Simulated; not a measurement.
# Cr4V2C4, a composed functional: a self-consistent calculation at fixed positions

Program: an electronic-structure code (development build), plane waves with its own PAW datasets. The cell is strained, with displaced atoms. It was generated, and needn't be a real material.

## Input

Lengths are in Å, energies in eV and positions fractional. Keys for the starting density, mixing and convergence are left out.

```yaml
crystal:
  lattice:
    - [2.779917, -0.084264, 0.066746]
    - [1.527012, -4.59766, 0.069079]
    - [-0.163684, 0.053836, -6.998293]
  atoms:
    - { symbol: Cr, position: [0.136701, 0.7194, 0.93583] }
    - { symbol: Cr, position: [0.90144, 0.281155, 0.43766] }
    - { symbol: Cr, position: [0.828398, 0.298686, 0.062015] }
    - { symbol: Cr, position: [0.169883, 0.719421, 0.570316] }
    - { symbol: V, position: [0.402343, 0.211531, 0.769389] }
    - { symbol: V, position: [0.556423, 0.812741, 0.236227] }
    - { symbol: C, position: [0.760228, 0.496749, 0.744331] }
    - { symbol: C, position: [0.271966, 0.515293, 0.220639] }
    - { symbol: C, position: [0.490923, 0.964665, 0.98859] }
    - { symbol: C, position: [0.489418, 0.967379, 0.502212] }
kpoints:
  mp_grid: { grid: [7, 4, 3], shift: [0.5, 0.5, 0.5] }
magnetization:
  spin_polarized: false
scf:
  occupations: { method: fermi_dirac, width: 0.0135 }
  lower_state_search: "off"
hamiltonian:
  pseudopotentials: { kind: paw }
  xc:
    exchange: { pbe: { weight: 1.0, kappa: 0.982, mu: 0.1275 } }
    correlation: pbesol
basis:
  ecutwfc: 420
```

## Result

- Free energy: -20168.3780 eV per cell, -2016.8378 eV per atom (its zero depends on the PAW datasets)
- Energy extrapolated to zero smearing: -20168.3764 eV per cell
- Valence electrons: 98
- k-points at the start of the run: 42
- Spin: not polarised

Electrons near each atom are the smooth valence density's integral over a sphere (radii in Å: Cr 1.40, V 1.40, C 1.06). The spheres may overlap, only waves up to 11 Å⁻¹ are summed, and the values aren't ionic charges.

| Atom | Electrons |
|---|---|
| Cr 1 | 14.96 |
| Cr 2 | 14.11 |
| Cr 3 | 14.47 |
| Cr 4 | 14.66 |
| V 5 | 13.58 |
| V 6 | 13.65 |
| C 7 | 4.12 |
| C 8 | 4.08 |
| C 9 | 4.46 |
| C 10 | 4.31 |

Long-wave Fourier components of the smooth valence density, as its integral over the cell times exp(-iG·r), in electrons:

| h k l | d, Å | Re | Im |
|---|---|---|---|
| 0 0 1 | 6.992 | 3.21 | 1.08 |
| 0 1 0 | 4.549 | -3.68 | 1.42 |
| 0 1 -1 | 3.837 | -2.98 | 1.07 |
| 0 1 1 | 3.790 | 1.09 | -0.72 |
| 0 0 2 | 3.496 | 10.4 | -0.72 |
| 0 1 -2 | 2.790 | -5.64 | -1.45 |
| 0 1 2 | 2.754 | 1.93 | 2.31 |
| 1 1 0 | 2.699 | 7.06 | -3.59 |
| 1 0 0 | 2.610 | 3.23 | -3.49 |
| 1 1 -1 | 2.561 | 16.6 | 3.24 |
| 1 0 -1 | 2.478 | -15.5 | 1.51 |
| 1 1 1 | 2.477 | -15.9 | 3.19 |
| 1 0 1 | 2.414 | 10.1 | 3.25 |
| 0 0 3 | 2.331 | -4.05 | 0.90 |

This state isn't known to be the ground state.
